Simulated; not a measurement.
# Pd3Hg, PBEsol: a self-consistent calculation at fixed positions

Program: an electronic-structure code (development build), plane waves with its own PAW datasets. The cell is a known structure type with other elements put in, at an estimated volume. It was generated, and needn't be a real material.

## Input

Lengths are in Å, energies in eV and positions fractional. Keys for the starting density, mixing and convergence are left out.

```yaml
crystal:
  lattice:
    - [0.0, 4.07973549, 0.0]
    - [4.07973549, 0.0, 0.0]
    - [2.03986824, 2.03986824, -4.11102028]
  atoms:
    - { symbol: Pd, position: [0.5, 0.5, 0.0], spin: 1, spin_axis: [0.77391, 0.51932, 0.36245] }
    - { symbol: Pd, position: [0.75, 0.25, 0.5], spin: 1, spin_axis: [-0.83198, -0.32673, 0.4484] }
    - { symbol: Pd, position: [0.25, 0.75, 0.5], spin: 1, spin_axis: [-0.32009, 0.65592, 0.6836] }
    - { symbol: Hg, position: [0.0, 0.0, 0.0] }
kpoints:
  mp_grid: { grid: [5, 5, 5], shift: [0.0, 0.0, 0.0] }
magnetization:
  noncollinear: true
  spin_orbit: false
scf:
  occupations: { method: fermi_dirac }
hamiltonian:
  pseudopotentials: { kind: paw }
  xc: pbesol
basis:
  ecutwfc: 420
```

## Result

- Free energy: -34388.4703 eV per cell, -8597.1176 eV per atom (its zero depends on the PAW datasets)
- Energy extrapolated to zero smearing: -34388.4161 eV per cell
- Valence electrons: 74
- k-points at the start of the run: 24
- Spin: spinor wavefunctions, with every site's spin moment under 0.01 μB

Electrons near each atom are the smooth valence density's integral over a sphere (radii in Å: Pd 1.40, Hg 1.40). The spheres may overlap, only waves up to 11 Å⁻¹ are summed, and the values aren't ionic charges.

| Atom | Electrons |
|---|---|
| Pd 1 | 17.17 |
| Pd 2 | 17.17 |
| Pd 3 | 17.17 |
| Hg 4 | 18.64 |

Long-wave Fourier components of the smooth valence density, as its integral over the cell times exp(-iG·r), in electrons:

| h k l | d, Å | Re | Im |
|---|---|---|---|
| 0 0 1 | 4.111 | 1.17 | 0.00 |
| 0 1 0 | 3.655 | 1.06 | 0.00 |
| 0 1 1 | 3.655 | 1.06 | 0.00 |
| 1 0 0 | 3.655 | 1.06 | 0.00 |
| 1 0 1 | 3.655 | 1.06 | 0.00 |
| 1 1 1 | 2.885 | 0.79 | 0.00 |
| 1 -1 0 | 2.885 | 0.79 | 0.00 |
| 1 1 0 | 2.361 | 37.4 | 0.00 |
| 1 1 2 | 2.361 | 37.4 | 0.00 |
| 1 -1 1 | 2.361 | 37.4 | 0.00 |
| 1 -1 -1 | 2.361 | 37.4 | 0.00 |
| 0 1 2 | 2.275 | 0.51 | 0.00 |
| 0 1 -1 | 2.275 | 0.51 | 0.00 |
| 1 0 2 | 2.275 | 0.51 | 0.00 |

This state isn't known to be the ground state.
